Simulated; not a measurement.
# Ba4Ge2Ga2N2, a composed functional: a self-consistent calculation at fixed positions

Program: an electronic-structure code (development build), plane waves with its own PAW datasets. The cell is a known structure type with other elements put in, at an estimated volume, with no exact symmetry. It was generated, and needn't be a real material.

## Input

Lengths are in Å, energies in eV and positions fractional. Keys for the starting density, mixing and convergence are left out.

```yaml
crystal:
  lattice:
    - [7.37887132, -0.00428901, 0.08379838]
    - [-0.00249033, 4.193388, 0.03334118]
    - [-2.96443558, 0.07158095, 8.73219505]
  atoms:
    - { symbol: Ba, position: [0.821681, 0.22646, 0.078004] }
    - { symbol: Ba, position: [0.219608, 0.722702, 0.995418] }
    - { symbol: Ba, position: [0.805725, 0.215756, 0.601597] }
    - { symbol: Ba, position: [0.173847, 0.734034, 0.378979] }
    - { symbol: Ge, position: [0.342661, 0.218411, 0.72185] }
    - { symbol: Ge, position: [0.653826, 0.726708, 0.302268] }
    - { symbol: Ga, position: [0.461063, 0.245608, 0.232925] }
    - { symbol: Ga, position: [0.552005, 0.781255, 0.75916] }
    - { symbol: "N", position: [0.172123, 0.229468, 0.164453] }
    - { symbol: "N", position: [0.824758, 0.753154, 0.825383] }
kpoints:
  mp_grid: { grid: [3, 4, 2], shift: [0.5, 0.5, 0.0] }
magnetization:
  spin_polarized: false
scf:
  occupations: { method: fermi_dirac }
  lower_state_search: "off"
hamiltonian:
  pseudopotentials: { kind: paw }
  xc: { exchange: { rpw86: 0.38, rpbe: 0.62 }, correlation: pbe }
basis:
  ecutwfc: 420
```

## Result

- Free energy: -40902.2520 eV per cell, -4090.2252 eV per atom (its zero depends on the PAW datasets)
- Energy extrapolated to zero smearing: -40902.2262 eV per cell
- Valence electrons: 104
- k-points at the start of the run: 12
- Spin: not polarised

Electrons near each atom are the smooth valence density's integral over a sphere (radii in Å: Ba 1.40, Ge 1.40, Ga 1.40, N 1.02). The spheres may overlap, only waves up to 11 Å⁻¹ are summed, and the values aren't ionic charges.

| Atom | Electrons |
|---|---|
| Ba 1 | 7.42 |
| Ba 2 | 7.46 |
| Ba 3 | 7.37 |
| Ba 4 | 7.38 |
| Ge 5 | 12.87 |
| Ge 6 | 13.01 |
| Ga 7 | 12.25 |
| Ga 8 | 12.28 |
| N 9 | 4.77 |
| N 10 | 4.66 |

Long-wave Fourier components of the smooth valence density, as its integral over the cell times exp(-iG·r), in electrons:

| h k l | d, Å | Re | Im |
|---|---|---|---|
| 0 0 1 | 8.764 | 3.22 | -3.78 |
| 1 0 0 | 7.014 | -21.9 | 0.58 |
| 1 0 -1 | 6.560 | 2.62 | -1.94 |
| 1 0 1 | 4.797 | 5.09 | -5.31 |
| 0 0 2 | 4.382 | -34.9 | -2.55 |
| 1 0 -2 | 4.378 | 34.4 | 0.96 |
| 0 1 0 | 4.193 | 4.08 | 0.00 |
| 0 1 1 | 3.806 | -2.55 | 4.11 |
| 0 1 -1 | 3.759 | 2.41 | -7.06 |
| 2 0 -1 | 3.673 | 16.4 | 3.86 |
| 1 1 0 | 3.605 | -15.2 | -0.68 |
| 1 -1 0 | 3.593 | 11.5 | 0.25 |
| 1 -1 -1 | 3.546 | 3.71 | 0.96 |
| 1 1 -1 | 3.520 | -2.64 | 7.67 |

This state isn't known to be the ground state.
